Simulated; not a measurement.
# MnAuSb, PBE: a self-consistent calculation at fixed positions

Program: an electronic-structure code (development build), plane waves with its own PAW datasets. The cell is disordered. It was generated, and needn't be a real material.

## Input

Lengths are in Å, energies in eV and positions fractional. Keys for the starting density, mixing and convergence are left out.

```yaml
crystal:
  lattice:
    - [4.11547, 0.424201, -0.164423]
    - [-0.459217, 4.00829, -0.630054]
    - [0.48361, 0.549576, 4.207269]
  atoms:
    - { symbol: Mn, position: [0.879197, 0.91976, 0.095552] }
    - { symbol: Au, position: [0.346826, 0.903538, 0.565029] }
    - { symbol: Sb, position: [0.841953, 0.40603, 0.611012] }
kpoints:
  mp_grid: { grid: [5, 5, 4], shift: [0.5, 0.5, 0.5] }
magnetization:
  spin_polarized: false
scf:
  occupations: { method: fermi_dirac }
  lower_state_search: "off"
hamiltonian:
  pseudopotentials: { kind: paw }
  xc: pbe
basis:
  ecutwfc: 420
```

## Result

- Free energy: -23530.1864 eV per cell, -7843.3955 eV per atom (its zero depends on the PAW datasets)
- Energy extrapolated to zero smearing: -23530.0511 eV per cell
- Valence electrons: 49
- k-points at the start of the run: 50
- Spin: not polarised

Electrons near each atom are the smooth valence density's integral over a sphere (radii in Å: Mn 1.40, Au 1.40, Sb 1.40). The spheres may overlap, only waves up to 11 Å⁻¹ are summed, and the values aren't ionic charges.

| Atom | Electrons |
|---|---|
| Mn 1 | 14.01 |
| Au 2 | 17.80 |
| Sb 3 | 13.01 |

Long-wave Fourier components of the smooth valence density, as its integral over the cell times exp(-iG·r), in electrons:

| h k l | d, Å | Re | Im |
|---|---|---|---|
| 0 0 1 | 4.251 | -11.9 | 6.05 |
| 1 0 0 | 4.125 | 6.44 | 5.57 |
| 0 1 0 | 4.080 | 13.4 | 7.97 |
| 1 0 1 | 3.097 | 11.9 | 5.36 |
| 0 1 -1 | 3.002 | 0.93 | 7.75 |
| 1 -1 0 | 2.904 | -8.70 | -4.75 |
| 1 1 0 | 2.898 | 3.18 | -10.2 |
| 0 1 1 | 2.889 | 7.40 | -4.10 |
| 1 0 -1 | 2.840 | 5.30 | 12.2 |
| 1 -1 1 | 2.502 | 25.5 | -5.78 |
| 1 1 1 | 2.433 | 15.4 | 19.7 |
| 1 1 -1 | 2.358 | -10.7 | 22.0 |
| 1 -1 -1 | 2.305 | 15.0 | 18.6 |
| 0 0 2 | 2.126 | 9.27 | -19.2 |

This state isn't known to be the ground state.
